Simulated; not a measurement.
# Se4Bi4Ag4, PBE: a self-consistent calculation at fixed positions

Program: an electronic-structure code (development build), plane waves with its own PAW datasets. The cell is a known structure type with other elements put in, then strained and with its atoms displaced. It was generated, and needn't be a real material.

## Input

Lengths are in Å, energies in eV and positions fractional. Keys for the starting density, mixing and convergence are left out.

```yaml
crystal:
  lattice:
    - [7.762358, -0.058821, 0.005146]
    - [-0.030322, 4.066989, -0.032613]
    - [0.006634, -0.08156, 9.983619]
  atoms:
    - { symbol: Se, position: [0.794716, 0.283493, 0.946667] }
    - { symbol: Se, position: [0.693732, 0.743512, 0.464319] }
    - { symbol: Se, position: [0.3262, 0.240752, 0.544118] }
    - { symbol: Se, position: [0.167601, 0.79522, 0.043231] }
    - { symbol: Bi, position: [0.095862, 0.227117, 0.867181] }
    - { symbol: Bi, position: [0.396074, 0.784445, 0.343704] }
    - { symbol: Bi, position: [0.607778, 0.263556, 0.647747] }
    - { symbol: Bi, position: [0.836886, 0.753817, 0.155317] }
    - { symbol: Ag, position: [0.530593, 0.216758, 0.196035] }
    - { symbol: Ag, position: [0.962213, 0.780162, 0.689407] }
    - { symbol: Ag, position: [0.03973, 0.314752, 0.288605] }
    - { symbol: Ag, position: [0.470956, 0.721905, 0.777495] }
kpoints:
  mp_grid: { grid: [3, 5, 2], shift: [0.0, 0.0, 0.0] }
magnetization:
  spin_polarized: false
scf:
  occupations: { method: fermi_dirac }
  lower_state_search: "off"
hamiltonian:
  pseudopotentials: { kind: paw }
  xc: pbe
basis:
  ecutwfc: 420
```

## Result

- Free energy: -101820.3541 eV per cell, -8485.0295 eV per atom (its zero depends on the PAW datasets)
- Energy extrapolated to zero smearing: -101820.2895 eV per cell
- Valence electrons: 200
- k-points at the start of the run: 16
- Spin: not polarised

Electrons near each atom are the smooth valence density's integral over a sphere (radii in Å: Se 1.40, Bi 1.40, Ag 1.40). The spheres may overlap, only waves up to 11 Å⁻¹ are summed, and the values aren't ionic charges.

| Atom | Electrons |
|---|---|
| Se 1 | 15.08 |
| Se 2 | 15.06 |
| Se 3 | 15.14 |
| Se 4 | 15.04 |
| Bi 5 | 12.97 |
| Bi 6 | 12.91 |
| Bi 7 | 13.04 |
| Bi 8 | 12.77 |
| Ag 9 | 18.09 |
| Ag 10 | 17.96 |
| Ag 11 | 17.93 |
| Ag 12 | 18.10 |

Long-wave Fourier components of the smooth valence density, as its integral over the cell times exp(-iG·r), in electrons:

| h k l | d, Å | Re | Im |
|---|---|---|---|
| 0 0 1 | 9.983 | -1.33 | 0.06 |
| 1 0 0 | 7.762 | -4.00 | 6.20 |
| 1 0 1 | 6.131 | 23.7 | 0.99 |
| 1 0 -1 | 6.124 | 26.8 | 0.94 |
| 0 0 2 | 4.991 | -20.5 | -7.79 |
| 1 0 2 | 4.200 | 12.0 | 4.94 |
| 1 0 -2 | 4.196 | -4.53 | -4.59 |
| 0 1 0 | 4.066 | 1.54 | 0.75 |
| 2 0 0 | 3.881 | 23.3 | -3.15 |
| 0 1 -1 | 3.787 | 11.7 | -4.71 |
| 0 1 1 | 3.745 | -7.64 | -5.19 |
| 1 -1 0 | 3.624 | 1.54 | -7.56 |
| 2 0 1 | 3.619 | -7.41 | -3.96 |
| 2 0 -1 | 3.616 | -0.01 | -12.5 |

This state isn't known to be the ground state.
